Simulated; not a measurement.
# Ho2Cl2O4H4, a composed functional: a self-consistent calculation at fixed positions

Program: an electronic-structure code (development build), plane waves with its own PAW datasets. The cell is a known structure type with other elements put in, at an estimated volume. It was generated, and needn't be a real material.

## Input

Lengths are in Å, energies in eV and positions fractional. Keys for the starting density, mixing and convergence are left out.

```yaml
crystal:
  lattice:
    - [5.972207, 0.0, 0.0]
    - [0.0, 3.666481, 0.0]
    - [-2.451241, 0.0, 6.048783]
  atoms:
    - { symbol: Ho, position: [0.30639, 0.25, 0.12951] }
    - { symbol: Ho, position: [0.69361, 0.75, 0.87049] }
    - { symbol: Cl, position: [0.246, 0.75, 0.4378] }
    - { symbol: Cl, position: [0.754, 0.25, 0.5622] }
    - { symbol: O, position: [0.097, 0.75, 0.9173] }
    - { symbol: O, position: [0.903, 0.25, 0.0827] }
    - { symbol: O, position: [0.568, 0.75, 0.1625] }
    - { symbol: O, position: [0.432, 0.25, 0.8375] }
    - { symbol: H, position: [0.067042, 0.75, 0.765217] }
    - { symbol: H, position: [0.932958, 0.25, 0.234783] }
    - { symbol: H, position: [0.684051, 0.75, 0.307563] }
    - { symbol: H, position: [0.315949, 0.25, 0.692437] }
kpoints:
  mp_grid: { grid: [3, 5, 3], shift: [0.0, 0.5, 0.5] }
magnetization:
  spin_polarized: false
scf:
  occupations: { method: fermi_dirac, width: 0.1299 }
  lower_state_search: "off"
hamiltonian:
  pseudopotentials: { kind: paw }
  xc: { exchange: { slater: 0.79, pbe: 0.21 }, correlation: pbe }
basis:
  ecutwfc: 420
```

## Result

- Free energy: -26519.9613 eV per cell, -2209.9968 eV per atom (its zero depends on the PAW datasets)
- Energy extrapolated to zero smearing: -26518.9471 eV per cell
- Valence electrons: 84
- k-points at the start of the run: 15
- Spin: not polarised

Electrons near each atom are the smooth valence density's integral over a sphere (radii in Å: Ho 1.40, Cl 1.28, O 0.95, H 0.66). The spheres may overlap, only waves up to 11 Å⁻¹ are summed, and the values aren't ionic charges.

| Atom | Electrons |
|---|---|
| Ho 1 | 18.95 |
| Ho 2 | 18.95 |
| Cl 3 | 6.19 |
| Cl 4 | 6.19 |
| O 5 | 5.86 |
| O 6 | 5.86 |
| O 7 | 5.86 |
| O 8 | 5.86 |
| H 9 | 1.11 |
| H 10 | 1.11 |
| H 11 | 1.12 |
| H 12 | 1.12 |

Long-wave Fourier components of the smooth valence density, as its integral over the cell times exp(-iG·r), in electrons:

| h k l | d, Å | Re | Im |
|---|---|---|---|
| 0 0 1 | 6.049 | 29.5 | 0.00 |
| 1 0 0 | 5.535 | -12.3 | 0.00 |
| 1 0 -1 | 5.161 | 13.5 | 0.00 |
| 1 0 1 | 3.483 | -20.3 | 0.00 |
| 1 0 -2 | 3.209 | 21.3 | 0.00 |
| 0 1 1 | 3.135 | -14.1 | 0.00 |
| 0 1 -1 | 3.135 | 14.1 | 0.00 |
| 1 1 0 | 3.057 | -17.5 | 0.00 |
| 1 -1 0 | 3.057 | 17.5 | 0.00 |
| 0 0 2 | 3.024 | 2.19 | 0.00 |
| 1 1 -1 | 2.989 | -15.8 | 0.00 |
| 1 -1 -1 | 2.989 | 15.8 | 0.00 |
| 2 0 -1 | 2.974 | -12.6 | 0.00 |
| 2 0 0 | 2.768 | -16.9 | 0.00 |

This state isn't known to be the ground state.
